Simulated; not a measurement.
# Re6Ga2, a composed functional: a self-consistent calculation at fixed positions

Program: an electronic-structure code (development build), plane waves with its own PAW datasets. The cell is a known structure type with other elements put in, at an estimated volume. It was generated, and needn't be a real material.

## Input

Lengths are in Å, energies in eV and positions fractional. Keys for the starting density, mixing and convergence are left out.

```yaml
crystal:
  lattice:
    - [4.80589715, 0.0, 0.0]
    - [0.0, 4.80589715, 0.0]
    - [0.0, 0.0, 4.80589715]
  atoms:
    - { symbol: Re, position: [0.25, 0.0, 0.5] }
    - { symbol: Re, position: [0.5, 0.75, 0.0] }
    - { symbol: Re, position: [0.75, 0.0, 0.5] }
    - { symbol: Re, position: [0.5, 0.25, 0.0] }
    - { symbol: Re, position: [0.0, 0.5, 0.75] }
    - { symbol: Re, position: [0.0, 0.5, 0.25] }
    - { symbol: Ga, position: [0.0, 0.0, 0.0] }
    - { symbol: Ga, position: [0.5, 0.5, 0.5] }
kpoints:
  mp_grid: { grid: [4, 4, 4], shift: [0.0, 0.0, 0.0] }
magnetization:
  spin_polarized: false
scf:
  occupations: { method: gaussian, width: 0.0935 }
  lower_state_search: "off"
hamiltonian:
  pseudopotentials: { kind: paw }
  xc: { exchange: { b88: 0.16, rpw86: 0.84 }, correlation: pbesol }
basis:
  ecutwfc: 420
```

## Result

- Free energy: -73336.2416 eV per cell, -9167.0302 eV per atom (its zero depends on the PAW datasets)
- Energy extrapolated to zero smearing: -73336.2182 eV per cell
- Valence electrons: 116
- k-points at the start of the run: 10
- Spin: not polarised

Electrons near each atom are the smooth valence density's integral over a sphere (radii in Å: Re 1.40, Ga 1.40). The spheres may overlap, only waves up to 11 Å⁻¹ are summed, and the values aren't ionic charges.

| Atom | Electrons |
|---|---|
| Re 1 | 14.16 |
| Re 2 | 14.16 |
| Re 3 | 14.16 |
| Re 4 | 14.16 |
| Re 5 | 14.16 |
| Re 6 | 14.16 |
| Ga 7 | 12.83 |
| Ga 8 | 12.83 |

Long-wave Fourier components of the smooth valence density, as its integral over the cell times exp(-iG·r), in electrons:

| h k l | d, Å | Re | Im |
|---|---|---|---|
| 0 1 1 | 3.398 | 0.78 | 0.00 |
| 0 1 -1 | 3.398 | 0.78 | 0.00 |
| 1 0 1 | 3.398 | 0.78 | 0.00 |
| 1 0 -1 | 3.398 | 0.78 | 0.00 |
| 1 1 0 | 3.398 | 0.78 | 0.00 |
| 1 -1 0 | 3.398 | 0.78 | 0.00 |
| 0 0 2 | 2.403 | 28.4 | 0.00 |
| 0 2 0 | 2.403 | 28.4 | 0.00 |
| 2 0 0 | 2.403 | 28.4 | 0.00 |
| 0 1 2 | 2.149 | 20.6 | 0.00 |
| 0 1 -2 | 2.149 | 20.6 | 0.00 |
| 0 2 1 | 2.149 | -20.6 | 0.00 |
| 0 2 -1 | 2.149 | -20.6 | 0.00 |
| 1 0 2 | 2.149 | -20.6 | 0.00 |

This state isn't known to be the ground state.
